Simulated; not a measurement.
# Ga2O6La2, PBE: a self-consistent calculation at fixed positions

Program: an electronic-structure code (development build), plane waves with its own PAW datasets. The cell is disordered. It was generated, and needn't be a real material. It carries a charge of -2 e.

## Input

Lengths are in Å, energies in eV and positions fractional. Keys for the starting density, mixing and convergence are left out.

```yaml
crystal:
  lattice:
    - [4.585184, 0.687929, -0.02523]
    - [0.377095, 4.581457, 0.436651]
    - [0.083973, 0.097493, 6.022152]
  atoms:
    - { symbol: Ga, position: [0.338164, 0.784206, 0.227542] }
    - { symbol: Ga, position: [0.009505, 0.17598, 0.363144] }
    - { symbol: O, position: [0.057684, 0.904844, 0.967652] }
    - { symbol: O, position: [0.509525, 0.832867, 0.620366] }
    - { symbol: O, position: [0.402811, 0.813784, 0.882856] }
    - { symbol: O, position: [0.660889, 0.992433, 0.407261] }
    - { symbol: O, position: [0.877907, 0.152286, 0.684135] }
    - { symbol: O, position: [0.595883, 0.529724, 0.469223] }
    - { symbol: La, position: [0.573487, 0.263037, 0.01995] }
    - { symbol: La, position: [0.059683, 0.619517, 0.635724] }
kpoints:
  mp_grid: { grid: [4, 4, 3], shift: [0.0, 0.5, 0.5] }
magnetization:
  spin_polarized: false
scf:
  occupations: { method: fermi_dirac, width: 0.0134 }
  lower_state_search: "off"
hamiltonian:
  pseudopotentials: { kind: paw }
  xc: pbe
total_charge: -2
basis:
  ecutwfc: 420
```

## Result

- Free energy: -23432.8385 eV per cell, -2343.2839 eV per atom (its zero depends on the PAW datasets)
- Energy extrapolated to zero smearing: -23432.8372 eV per cell
- Valence electrons: 86
- k-points at the start of the run: 24
- Spin: not polarised

Electrons near each atom are the smooth valence density's integral over a sphere (radii in Å: Ga 1.40, O 0.95, La 1.40). The spheres may overlap, only waves up to 11 Å⁻¹ are summed, and the values aren't ionic charges.

| Atom | Electrons |
|---|---|
| Ga 1 | 12.90 |
| Ga 2 | 12.75 |
| O 3 | 5.71 |
| O 4 | 5.69 |
| O 5 | 5.74 |
| O 6 | 5.74 |
| O 7 | 5.73 |
| O 8 | 5.68 |
| La 9 | 8.57 |
| La 10 | 8.59 |

Long-wave Fourier components of the smooth valence density, as the integral over the cell of the density times exp(-iG·r), in electrons:

| h k l | d, Å | Re | Im |
|---|---|---|---|
| 0 0 1 | 5.985 | -10.1 | -5.62 |
| 1 0 0 | 4.514 | -2.35 | -2.67 |
| 0 1 0 | 4.468 | 13.8 | 7.92 |
| 0 1 1 | 3.790 | -0.39 | -1.21 |
| 1 0 -1 | 3.631 | -0.04 | -11.0 |
| 1 1 0 | 3.614 | 20.2 | -14.5 |
| 1 0 1 | 3.578 | -10.9 | -6.24 |
| 0 1 -1 | 3.402 | 5.22 | 6.80 |
| 1 1 1 | 3.207 | -1.79 | 0.43 |
| 0 0 2 | 2.993 | 0.72 | 5.64 |
| 1 1 -1 | 2.991 | 13.1 | 12.4 |
| 1 -1 0 | 2.866 | -10.7 | 14.5 |
| 1 -1 -1 | 2.671 | -7.14 | -13.0 |
| 0 1 2 | 2.627 | 4.32 | 2.60 |

This state isn't known to be the ground state.
